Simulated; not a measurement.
# RuO2Cu2, HSE06: a self-consistent calculation at fixed positions

Program: an electronic-structure code (development build), plane waves with its own PAW datasets. The cell is a known structure type with other elements put in, then strained and with its atoms displaced. It was generated, and needn't be a real material.

## Input

Lengths are in Å, energies in eV and positions fractional. Keys for the starting density, mixing and convergence are left out.

```yaml
crystal:
  lattice:
    - [0.005173, 2.766022, 0.003539]
    - [2.386428, -1.378531, -0.004904]
    - [-0.783774, 1.371768, -7.607476]
  atoms:
    - { symbol: Ru, position: [0.031986, 0.987345, 0.008768], spin: 2.0 }
    - { symbol: O, position: [0.430142, 0.669819, 0.869067], spin: 0.0 }
    - { symbol: O, position: [0.606304, 0.329267, 0.131296], spin: 0.0 }
    - { symbol: Cu, position: [0.806814, 0.23477, 0.638675], spin: 1.0 }
    - { symbol: Cu, position: [0.200042, 0.77251, 0.367926], spin: 1.0 }
kpoints:
  mp_grid: { grid: [7, 7, 3], shift: [0, 0, 0] }
magnetization:
  spin_polarized: true
scf:
  occupations: { method: fermi_dirac }
hamiltonian:
  pseudopotentials: { kind: paw }
  xc: hse06
basis:
  ecutwfc: 420
```

## Result

- Free energy: -20257.5538 eV per cell, -4051.5108 eV per atom (its zero depends on the PAW datasets)
- Energy extrapolated to zero smearing: -20257.5391 eV per cell
- Valence electrons: 66
- k-points at the start of the run: 74
- Spin: collinear
- Total spin moment of the cell: about 1.3 μB

Electrons near each atom are the smooth valence density's integral over a sphere (radii in Å: Ru 1.40, O 0.95, Cu 1.40). The spheres may overlap, only waves up to 11 Å⁻¹ are summed, and the values aren't ionic charges. The spin moments are the program's own, from other spheres that don't overlap.

| Atom | Electrons | Spin moment, μB |
|---|---|---|
| Ru 1 | 17.24 | 0.65 |
| O 2 | 5.96 | 0.10 |
| O 3 | 6.08 | 0.11 |
| Cu 4 | 18.45 | 0.01 |
| Cu 5 | 18.46 | 0.02 |

Long-wave Fourier components of the smooth valence density, as its integral over the cell times exp(-iG·r), in electrons:

| h k l | d, Å | Re | Im |
|---|---|---|---|
| 0 0 1 | 7.610 | -1.60 | -0.30 |
| 0 0 2 | 3.805 | 6.60 | -1.06 |
| 0 0 3 | 2.537 | 24.1 | -2.71 |
| 1 0 0 | 2.385 | 9.64 | -0.95 |
| 0 1 0 | 2.377 | 6.95 | 0.51 |
| 1 -1 1 | 2.376 | 8.22 | -1.93 |
| 1 0 1 | 2.346 | -18.0 | -0.70 |
| 1 -1 0 | 2.341 | -16.3 | -2.02 |
| 0 1 -1 | 2.337 | -11.5 | 1.04 |
| 1 0 -1 | 2.211 | 12.3 | -0.25 |
| 0 1 1 | 2.206 | 16.5 | -0.56 |
| 1 -1 2 | 2.202 | 13.0 | -2.32 |
| 1 0 2 | 2.122 | 31.4 | -3.76 |
| 1 -1 -1 | 2.120 | 33.0 | -1.48 |

This state isn't known to be the ground state.
